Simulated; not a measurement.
# Pb2V2O6, r2SCAN: a self-consistent calculation at fixed positions

Program: an electronic-structure code (development build), plane waves with its own PAW datasets. The cell matches entry 4004043 of the Crystallography Open Database, at 0.990 times its volume per atom.

## Input

Lengths are in Å, energies in eV and positions fractional. Keys for the starting density, mixing and convergence are left out.

```yaml
crystal:
  lattice:
    - [3.79437805, 0.0, 4.68235506]
    - [0.0, 3.79437805, 0.0]
    - [3.79437805, 0.0, -4.68235506]
  atoms:
    - { symbol: Pb, position: [0.0, 0.0, 0.0] }
    - { symbol: Pb, position: [0.5, 0.0, 0.5] }
    - { symbol: V, position: [0.0337, 0.5, 0.4663], spin: 2.0 }
    - { symbol: V, position: [0.5337, 0.5, 0.9663], spin: -2.0 }
    - { symbol: O, position: [0.3551, 0.5, 0.1449] }
    - { symbol: O, position: [0.8551, 0.5, 0.6449] }
    - { symbol: O, position: [0.09575, 0.0, 0.40425] }
    - { symbol: O, position: [0.59575, 0.0, 0.90425] }
    - { symbol: O, position: [0.34575, 0.5, 0.65425] }
    - { symbol: O, position: [0.84575, 0.5, 0.15425] }
kpoints:
  mp_grid: { grid: [3, 5, 3], shift: [0.5, 0.5, 0.5] }
magnetization:
  spin_polarized: true
scf:
  occupations: { method: fermi_dirac, width: 0.1164 }
hamiltonian:
  pseudopotentials: { kind: paw }
  xc: r2scan
basis:
  ecutwfc: 500
```

## Result

- Free energy: -33092.9679 eV per cell, -3309.2968 eV per atom (its zero depends on the PAW datasets)
- Energy extrapolated to zero smearing: -33092.9583 eV per cell
- Valence electrons: 90
- k-points at the start of the run: 12
- Spin: collinear
- Total spin moment of the cell: about 0.0 μB

Electrons near each atom are the smooth valence density's integral over a sphere (radii in Å: Pb 1.40, V 1.40, O 0.95). The spheres may overlap, only waves up to 11 Å⁻¹ are summed, and the values aren't ionic charges. The spin moments are the program's own, from other spheres that don't overlap.

| Atom | Electrons | Spin moment, μB |
|---|---|---|
| Pb 1 | 11.92 | 0.00 |
| Pb 2 | 11.92 | 0.00 |
| V 3 | 13.36 | 0.72 |
| V 4 | 13.36 | -0.72 |
| O 5 | 5.71 | 0.08 |
| O 6 | 5.71 | -0.08 |
| O 7 | 5.74 | 0.01 |
| O 8 | 5.74 | -0.01 |
| O 9 | 5.74 | 0.00 |
| O 10 | 5.74 | 0.00 |

Long-wave Fourier components of the smooth valence density, as its integral over the cell times exp(-iG·r), in electrons:

| h k l | d, Å | Re | Im |
|---|---|---|---|
| 1 0 -1 | 4.682 | -3.38 | 18.1 |
| 0 1 0 | 3.794 | -10.5 | 0.00 |
| 1 0 1 | 3.794 | -10.5 | 0.00 |
| 0 0 2 | 2.948 | 27.3 | -1.90 |
| 1 1 -1 | 2.948 | 27.3 | 1.90 |
| 1 -1 -1 | 2.948 | 27.3 | 1.90 |
| 2 0 0 | 2.948 | 27.3 | 1.90 |
| 1 1 1 | 2.683 | 19.8 | 0.00 |
| 1 -1 1 | 2.683 | 19.8 | 0.00 |
| 2 0 -2 | 2.341 | 2.61 | -23.7 |
| 0 1 2 | 2.328 | 5.86 | 15.5 |
| 0 1 -2 | 2.328 | 5.86 | -15.5 |
| 2 1 0 | 2.328 | 5.86 | -15.5 |
| 2 -1 0 | 2.328 | 5.86 | -15.5 |

This state isn't known to be the ground state.
